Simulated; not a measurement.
# Au4Na2, r2SCAN: a self-consistent calculation at fixed positions

Program: an electronic-structure code (development build), plane waves with its own PAW datasets. The cell is a known structure type with other elements put in, at an estimated volume. It was generated, and needn't be a real material.

## Input

Lengths are in Å, energies in eV and positions fractional. Keys for the starting density, mixing and convergence are left out.

```yaml
crystal:
  lattice:
    - [0.0, 3.920049, 3.920049]
    - [3.920049, 0.0, 3.920049]
    - [3.920049, 3.920049, 0.0]
  atoms:
    - { symbol: Au, position: [0.625, 0.625, 0.625] }
    - { symbol: Au, position: [0.125, 0.625, 0.625] }
    - { symbol: Au, position: [0.625, 0.625, 0.125] }
    - { symbol: Au, position: [0.625, 0.125, 0.625] }
    - { symbol: Na, position: [0.0, 0.0, 0.0] }
    - { symbol: Na, position: [0.25, 0.25, 0.25] }
kpoints:
  mp_grid: { grid: [4, 4, 4], shift: [0.0, 0.0, 0.0] }
magnetization:
  spin_polarized: false
scf:
  occupations: { method: fermi_dirac }
  lower_state_search: "off"
hamiltonian:
  pseudopotentials: { kind: paw }
  xc: r2scan
basis:
  ecutwfc: 500
```

## Result

- Free energy: -55633.6019 eV per cell, -9272.2670 eV per atom (its zero depends on the PAW datasets)
- Energy extrapolated to zero smearing: -55633.5525 eV per cell
- Valence electrons: 94
- k-points at the start of the run: 8
- Spin: not polarised

Electrons near each atom are the smooth valence density's integral over a sphere (radii in Å: Au 1.40, Na 1.40). The spheres may overlap, only waves up to 11 Å⁻¹ are summed, and the values aren't ionic charges.

| Atom | Electrons |
|---|---|
| Au 1 | 17.92 |
| Au 2 | 17.92 |
| Au 3 | 17.92 |
| Au 4 | 17.92 |
| Na 5 | 8.27 |
| Na 6 | 8.27 |

Long-wave Fourier components of the smooth valence density, as its integral over the cell times exp(-iG·r), in electrons:

| h k l | d, Å | Re | Im |
|---|---|---|---|
| 0 0 1 | 4.527 | -13.9 | 13.9 |
| 0 1 0 | 4.527 | -13.9 | 13.9 |
| 1 0 0 | 4.527 | -13.9 | 13.9 |
| 1 1 1 | 4.527 | -13.9 | -13.9 |
| 0 1 -1 | 2.772 | 12.8 | 0.00 |
| 1 0 -1 | 2.772 | 12.8 | 0.00 |
| 1 1 2 | 2.772 | 12.8 | 0.00 |
| 1 2 1 | 2.772 | 12.8 | 0.00 |
| 1 -1 0 | 2.772 | 12.8 | 0.00 |
| 2 1 1 | 2.772 | 12.8 | 0.00 |
| 0 1 2 | 2.364 | 18.8 | 18.8 |
| 0 2 1 | 2.364 | 18.8 | 18.8 |
| 1 0 2 | 2.364 | 18.8 | 18.8 |
| 1 1 -1 | 2.364 | 18.8 | -18.8 |

This state isn't known to be the ground state.
